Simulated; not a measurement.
# BaCo2Ge2O8, PBE: a self-consistent calculation at fixed positions

Program: an electronic-structure code (development build), plane waves with its own PAW datasets. The cell is a known structure type with other elements put in, at an estimated volume. It was generated, and needn't be a real material.

## Input

Lengths are in Å, energies in eV and positions fractional. Keys for the starting density, mixing and convergence are left out.

```yaml
crystal:
  lattice:
    - [4.869416, 0.0, 0.0]
    - [-2.434708, 4.217038, 0.0]
    - [-2.434708, 1.405676, 7.760869]
  atoms:
    - { symbol: Ba, position: [0.0, 0.0, 0.0] }
    - { symbol: Co, position: [0.17021, 0.82979, 0.51063] }
    - { symbol: Co, position: [0.82979, 0.17021, 0.48937] }
    - { symbol: Ge, position: [0.57459, 0.42541, 0.72387] }
    - { symbol: Ge, position: [0.42541, 0.57459, 0.27613] }
    - { symbol: O, position: [0.63963, 0.36037, 0.91899] }
    - { symbol: O, position: [0.36037, 0.63963, 0.08101] }
    - { symbol: O, position: [0.56509, 0.15041, 0.65877] }
    - { symbol: O, position: [0.84959, 0.75591, 0.65877] }
    - { symbol: O, position: [0.24409, 0.43491, 0.65877] }
    - { symbol: O, position: [0.43491, 0.84959, 0.34123] }
    - { symbol: O, position: [0.15041, 0.24409, 0.34123] }
    - { symbol: O, position: [0.75591, 0.56509, 0.34123] }
kpoints:
  mp_grid: { grid: [4, 4, 3], shift: [0.0, 0.0, 0.5] }
magnetization:
  spin_polarized: false
scf:
  occupations: { method: fermi_dirac }
  lower_state_search: "off"
hamiltonian:
  pseudopotentials: { kind: paw }
  xc: pbe
basis:
  ecutwfc: 420
```

## Result

- Free energy: -29320.9551 eV per cell, -2255.4581 eV per atom (its zero depends on the PAW datasets)
- Energy extrapolated to zero smearing: -29320.8943 eV per cell
- Valence electrons: 120
- k-points at the start of the run: 26
- Spin: not polarised

Electrons near each atom are the smooth valence density's integral over a sphere (radii in Å: Ba 1.40, Co 1.39, Ge 1.40, O 0.95). The spheres may overlap, only waves up to 11 Å⁻¹ are summed, and the values aren't ionic charges.

| Atom | Electrons |
|---|---|
| Ba 1 | 7.31 |
| Co 2 | 16.54 |
| Co 3 | 16.54 |
| Ge 4 | 18.49 |
| Ge 5 | 18.49 |
| O 6 | 5.94 |
| O 7 | 5.94 |
| O 8 | 5.90 |
| O 9 | 5.90 |
| O 10 | 5.90 |
| O 11 | 5.90 |
| O 12 | 5.90 |
| O 13 | 5.90 |

Long-wave Fourier components of the smooth valence density, as its integral over the cell times exp(-iG·r), in electrons:

| h k l | d, Å | Re | Im |
|---|---|---|---|
| 0 0 1 | 7.761 | -36.5 | 0.00 |
| 0 1 0 | 4.149 | -10.5 | 0.00 |
| 1 0 0 | 4.149 | -10.5 | 0.00 |
| 1 -1 -1 | 4.149 | -10.5 | 0.00 |
| 1 0 -1 | 3.965 | 4.44 | 0.00 |
| 1 -1 0 | 3.965 | 4.45 | 0.00 |
| 0 1 1 | 3.965 | 4.44 | 0.00 |
| 0 0 2 | 3.880 | 5.04 | 0.00 |
| 0 1 -1 | 3.415 | -22.2 | 0.00 |
| 1 0 1 | 3.415 | -22.2 | 0.00 |
| 1 -1 -2 | 3.415 | -22.3 | 0.00 |
| 1 0 -2 | 3.126 | 34.6 | 0.00 |
| 1 -1 1 | 3.126 | 34.6 | 0.00 |
| 0 1 2 | 3.126 | 34.6 | 0.00 |

This state isn't known to be the ground state.
